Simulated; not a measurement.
# OC3H6, a composed functional: a self-consistent calculation at fixed positions

Program: an electronic-structure code (development build), plane waves with its own PAW datasets. The system is an isolated atom, molecule or cluster in a periodic box.

## Input

Lengths are in Å, energies in eV and positions fractional. Keys for the starting density, mixing and convergence are left out.

```yaml
crystal:
  lattice:
    - [14.807649, 0.0, 0.0]
    - [0.0, 14.830604, 0.0]
    - [0.0, 0.0, 13.915539]
  atoms:
    - { symbol: O, position: [0.387182805, 0.563924693, 0.474979687] }
    - { symbol: C, position: [0.436625121, 0.51805188, 0.542823606] }
    - { symbol: C, position: [0.498285983, 0.447634312, 0.484584259] }
    - { symbol: C, position: [0.574825323, 0.467795868, 0.445582682] }
    - { symbol: H, position: [0.43373577, 0.613416485, 0.450733223] }
    - { symbol: H, position: [0.478934151, 0.560339893, 0.581345319] }
    - { symbol: H, position: [0.387992611, 0.487904361, 0.587995342] }
    - { symbol: H, position: [0.480038951, 0.386583515, 0.491353448] }
    - { symbol: H, position: [0.592556856, 0.544485064, 0.442878949] }
    - { symbol: H, position: [0.612817195, 0.423676654, 0.412004658] }
kpoints:
  mp_grid: { grid: [1, 1, 1], shift: [0.0, 0.0, 0.0] }
magnetization:
  spin_polarized: false
scf:
  occupations: { method: fermi_dirac }
  lower_state_search: "off"
hamiltonian:
  pseudopotentials: { kind: paw }
  xc:
    exchange: { pbe: { weight: 1.0, kappa: 0.621, mu: 0.2202 } }
    correlation: lda
basis:
  ecutwfc: 420
```

## Result

- Free energy: -1437.7360 eV per cell, -143.7736 eV per atom (its zero depends on the PAW datasets)
- Energy extrapolated to zero smearing: -1437.7360 eV per cell
- Valence electrons: 24
- k-points at the start of the run: 1
- Spin: not polarised

Electrons near each atom are the smooth valence density's integral over a sphere (radii in Å: O 0.95, C 1.06, H 0.66). The spheres may overlap, only waves up to 11 Å⁻¹ are summed, and the values aren't ionic charges.

| Atom | Electrons |
|---|---|
| O 1 | 5.93 |
| C 2 | 4.92 |
| C 3 | 4.77 |
| C 4 | 4.71 |
| H 5 | 0.85 |
| H 6 | 0.97 |
| H 7 | 0.94 |
| H 8 | 1.08 |
| H 9 | 0.79 |
| H 10 | 1.02 |

Long-wave Fourier components of the smooth valence density, as its integral over the cell times exp(-iG·r), in electrons:

| h k l | d, Å | Re | Im |
|---|---|---|---|
| 0 1 0 | 14.831 | -22.1 | 0.80 |
| 1 0 0 | 14.808 | -20.6 | -3.83 |
| 0 0 1 | 13.915 | -22.5 | -1.83 |
| 1 1 0 | 10.479 | 21.3 | 3.16 |
| 1 -1 0 | 10.479 | 16.6 | 3.72 |
| 0 1 1 | 10.148 | 20.4 | 0.80 |
| 0 1 -1 | 10.148 | 21.0 | -2.38 |
| 1 0 1 | 10.140 | 20.4 | 5.18 |
| 1 0 -1 | 10.140 | 18.2 | 2.34 |
| 1 1 1 | 8.371 | -20.8 | -4.78 |
| 1 1 -1 | 8.371 | -19.2 | -1.42 |
| 1 -1 1 | 8.371 | -16.9 | -4.43 |
| 1 -1 -1 | 8.371 | -14.2 | -2.88 |
| 0 2 0 | 7.415 | 17.1 | -1.44 |

This state isn't known to be the ground state.
